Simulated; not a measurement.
# BaB2O5Cu, PBEsol: a self-consistent calculation at fixed positions

Program: an electronic-structure code (development build), plane waves with its own PAW datasets. The cell is a slab in vacuum. It was generated, and needn't be a real material.

## Input

Lengths are in Å, energies in eV and positions fractional. Keys for the starting density, mixing and convergence are left out.

```yaml
crystal:
  lattice:
    - [4.029902, 0.0, 0.0]
    - [-0.34385, 5.675406, 0.0]
    - [0.0, 0.0, 16.942917]
  atoms:
    - { symbol: Ba, position: [0.032487, 0.135175, 0.117394] }
    - { symbol: B, position: [0.726588, 0.436062, 0.271846] }
    - { symbol: B, position: [0.43945, 0.664879, 0.160922] }
    - { symbol: O, position: [0.578982, 0.469379, 0.192148] }
    - { symbol: O, position: [0.866019, 0.222497, 0.289744] }
    - { symbol: O, position: [0.26909, 0.6153, 0.087993] }
    - { symbol: O, position: [0.502531, 0.251423, 0.011841] }
    - { symbol: O, position: [0.536008, 0.895292, 0.197329] }
    - { symbol: Cu, position: [0.601129, 0.907463, 0.303383] }
kpoints:
  mp_grid: { grid: [5, 3, 1], shift: [0.0, 0.5, 0.0] }
magnetization:
  spin_polarized: false
scf:
  occupations: { method: fermi_dirac }
  lower_state_search: "off"
hamiltonian:
  pseudopotentials: { kind: paw }
  xc: pbesol
basis:
  ecutwfc: 420
```

## Result

- Free energy: -15557.8545 eV per cell, -1728.6505 eV per atom (its zero depends on the PAW datasets)
- Energy extrapolated to zero smearing: -15557.6893 eV per cell
- Valence electrons: 65
- k-points at the start of the run: 8
- Spin: not polarised

Electrons near each atom are the smooth valence density's integral over a sphere (radii in Å: Ba 1.40, B 1.15, O 0.95, Cu 1.40). The spheres may overlap, only waves up to 11 Å⁻¹ are summed, and the values aren't ionic charges.

| Atom | Electrons |
|---|---|
| Ba 1 | 7.33 |
| B 2 | 3.62 |
| B 3 | 4.72 |
| O 4 | 5.90 |
| O 5 | 5.70 |
| O 6 | 5.62 |
| O 7 | 5.24 |
| O 8 | 5.76 |
| Cu 9 | 18.53 |

Long-wave Fourier components of the smooth valence density, as its integral over the cell times exp(-iG·r), in electrons:

| h k l | d, Å | Re | Im |
|---|---|---|---|
| 0 0 1 | 16.943 | 15.8 | -49.9 |
| 0 0 2 | 8.472 | -22.7 | -9.41 |
| 0 1 0 | 5.675 | 11.5 | 0.23 |
| 0 0 3 | 5.648 | 8.33 | 8.48 |
| 0 1 1 | 5.381 | -1.42 | -17.5 |
| 0 1 -1 | 5.381 | -10.8 | 5.46 |
| 0 1 2 | 4.715 | -12.9 | 1.38 |
| 0 1 -2 | 4.715 | -8.48 | -18.5 |
| 0 0 4 | 4.236 | 5.26 | -16.3 |
| 1 0 0 | 4.022 | -21.4 | 11.9 |
| 0 1 3 | 4.003 | 8.79 | 5.30 |
| 0 1 -3 | 4.003 | 13.7 | -9.99 |
| 1 0 1 | 3.914 | 11.1 | 8.14 |
| 1 0 -1 | 3.914 | -16.3 | -25.0 |

This state isn't known to be the ground state.
